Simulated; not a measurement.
# Cs2Zr2Cu2S6, PBE: a self-consistent calculation at fixed positions

Program: an electronic-structure code (development build), plane waves with its own PAW datasets. The cell is disordered. It was generated, and needn't be a real material.

## Input

Lengths are in Å, energies in eV and positions fractional. Keys for the starting density, mixing and convergence are left out.

```yaml
crystal:
  lattice:
    - [7.65024, -0.17819, -0.551523]
    - [0.139329, 6.570817, -0.545553]
    - [0.232015, -0.496747, 6.718185]
  atoms:
    - { symbol: Cs, position: [0.573564, 0.044223, 0.93737] }
    - { symbol: Cs, position: [0.123134, 0.758982, 0.089494] }
    - { symbol: Zr, position: [0.867992, 0.733817, 0.551998] }
    - { symbol: Zr, position: [0.668312, 0.280406, 0.467262] }
    - { symbol: Cu, position: [0.235183, 0.295216, 0.719832] }
    - { symbol: Cu, position: [0.516634, 0.532691, 0.834864] }
    - { symbol: S, position: [0.842918, 0.434957, 0.839745] }
    - { symbol: S, position: [0.243489, 0.853977, 0.57331] }
    - { symbol: S, position: [0.975323, 0.098663, 0.816196] }
    - { symbol: S, position: [0.640643, 0.618032, 0.20368] }
    - { symbol: S, position: [0.01408, 0.121736, 0.453404] }
    - { symbol: S, position: [0.379267, 0.410457, 0.240444] }
kpoints:
  mp_grid: { grid: [3, 3, 3], shift: [0.5, 0.0, 0.5] }
magnetization:
  spin_polarized: false
scf:
  occupations: { method: fermi_dirac }
  lower_state_search: "off"
hamiltonian:
  pseudopotentials: { kind: paw }
  xc: pbe
basis:
  ecutwfc: 420
```

## Result

- Free energy: -38370.7646 eV per cell, -3197.5637 eV per atom (its zero depends on the PAW datasets)
- Energy extrapolated to zero smearing: -38370.6077 eV per cell
- Valence electrons: 116
- k-points at the start of the run: 14
- Spin: not polarised

Electrons near each atom are the smooth valence density's integral over a sphere (radii in Å: Cs 1.40, Zr 1.40, Cu 1.40, S 1.32). The spheres may overlap, only waves up to 11 Å⁻¹ are summed, and the values aren't ionic charges.

| Atom | Electrons |
|---|---|
| Cs 1 | 6.70 |
| Cs 2 | 6.73 |
| Zr 3 | 9.72 |
| Zr 4 | 9.74 |
| Cu 5 | 18.11 |
| Cu 6 | 18.19 |
| S 7 | 5.20 |
| S 8 | 5.06 |
| S 9 | 5.21 |
| S 10 | 5.13 |
| S 11 | 5.17 |
| S 12 | 5.10 |

Long-wave Fourier components of the smooth valence density, as its integral over the cell times exp(-iG·r), in electrons:

| h k l | d, Å | Re | Im |
|---|---|---|---|
| 1 0 0 | 7.667 | -9.32 | -1.47 |
| 0 0 1 | 6.655 | -4.29 | 32.8 |
| 0 1 0 | 6.515 | -20.3 | -12.0 |
| 1 0 -1 | 5.116 | -23.7 | 0.43 |
| 0 1 -1 | 5.065 | -21.2 | 16.9 |
| 1 -1 0 | 4.969 | 30.9 | -6.83 |
| 1 1 0 | 4.961 | 11.6 | 1.37 |
| 1 0 1 | 4.940 | -3.99 | -6.76 |
| 0 1 1 | 4.332 | 6.47 | -4.00 |
| 1 1 -1 | 4.277 | -0.99 | 3.93 |
| 1 -1 1 | 4.177 | -7.60 | 29.3 |
| 2 0 0 | 3.834 | -0.54 | -9.34 |
| 1 -1 -1 | 3.811 | 7.17 | -14.3 |
| 1 1 1 | 3.733 | 10.3 | -9.01 |

This state isn't known to be the ground state.
